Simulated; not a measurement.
# PbTm, HSE06: a self-consistent calculation at fixed positions

Program: an electronic-structure code (development build), plane waves with its own PAW datasets. The cell is a known structure type with other elements put in, at an estimated volume. It was generated, and needn't be a real material.

## Input

Lengths are in Å, energies in eV and positions fractional. Keys for the starting density, mixing and convergence are left out.

```yaml
crystal:
  lattice:
    - [0.0, 3.02035519, 3.02035519]
    - [3.02035519, 0.0, 3.02035519]
    - [3.02035519, 3.02035519, 0.0]
  atoms:
    - { symbol: Pb, position: [0.0, 0.0, 0.0] }
    - { symbol: Tm, position: [0.5, 0.5, 0.5], spin: 2.0 }
kpoints:
  mp_grid: { grid: [3, 3, 3], shift: [0, 0, 0] }
magnetization:
  spin_polarized: true
scf:
  occupations: { method: fermi_dirac }
hamiltonian:
  pseudopotentials: { kind: paw }
  xc: hse06
basis:
  ecutwfc: 420
```

## Result

The hybrid ran on the mesh above. Its free energy and density were then corrected to a 5×5×5 mesh, by adding the change that a PBE run showed between the two meshes.

- Free energy: -24821.2307 eV per cell, -12410.6154 eV per atom (its zero depends on the PAW datasets)
- Valence electrons: 37
- Spin: collinear
- Total spin moment of the cell: about 1.7 μB

Electrons near each atom are the smooth valence density's integral over a sphere (radii in Å: Pb 1.40, Tm 1.40). The spheres may overlap, only waves up to 11 Å⁻¹ are summed, and the values aren't ionic charges. The spin moments are the program's own, from other spheres that don't overlap.

| Atom | Electrons | Spin moment, μB |
|---|---|---|
| Pb 1 | 12.32 | -0.04 |
| Tm 2 | 20.71 | 1.99 |

Long-wave Fourier components of the smooth valence density, as its integral over the cell times exp(-iG·r), in electrons:

| h k l | d, Å | Re | Im |
|---|---|---|---|
| 0 1 0 | 3.488 | -8.13 | 0.00 |
| 1 0 0 | 3.488 | -8.13 | 0.00 |
| 1 1 1 | 3.488 | -8.13 | 0.00 |
| 0 0 1 | 3.488 | -8.13 | 0.00 |
| 0 1 1 | 3.020 | 23.1 | 0.00 |
| 1 0 1 | 3.020 | 23.1 | 0.00 |
| 1 1 0 | 3.020 | 23.1 | 0.00 |
| 1 1 2 | 2.136 | 16.9 | 0.00 |
| 1 -1 0 | 2.136 | 16.9 | 0.00 |
| 0 1 -1 | 2.136 | 16.9 | 0.00 |
| 1 0 -1 | 2.136 | 16.9 | 0.00 |
| 1 2 1 | 2.136 | 16.9 | 0.00 |
| 2 1 1 | 2.136 | 16.9 | 0.00 |
| 0 2 1 | 1.821 | -6.90 | 0.00 |

This state isn't known to be the ground state. A hybrid can settle in a wrong state on a partly filled d or f shell, so these values are doubtful.
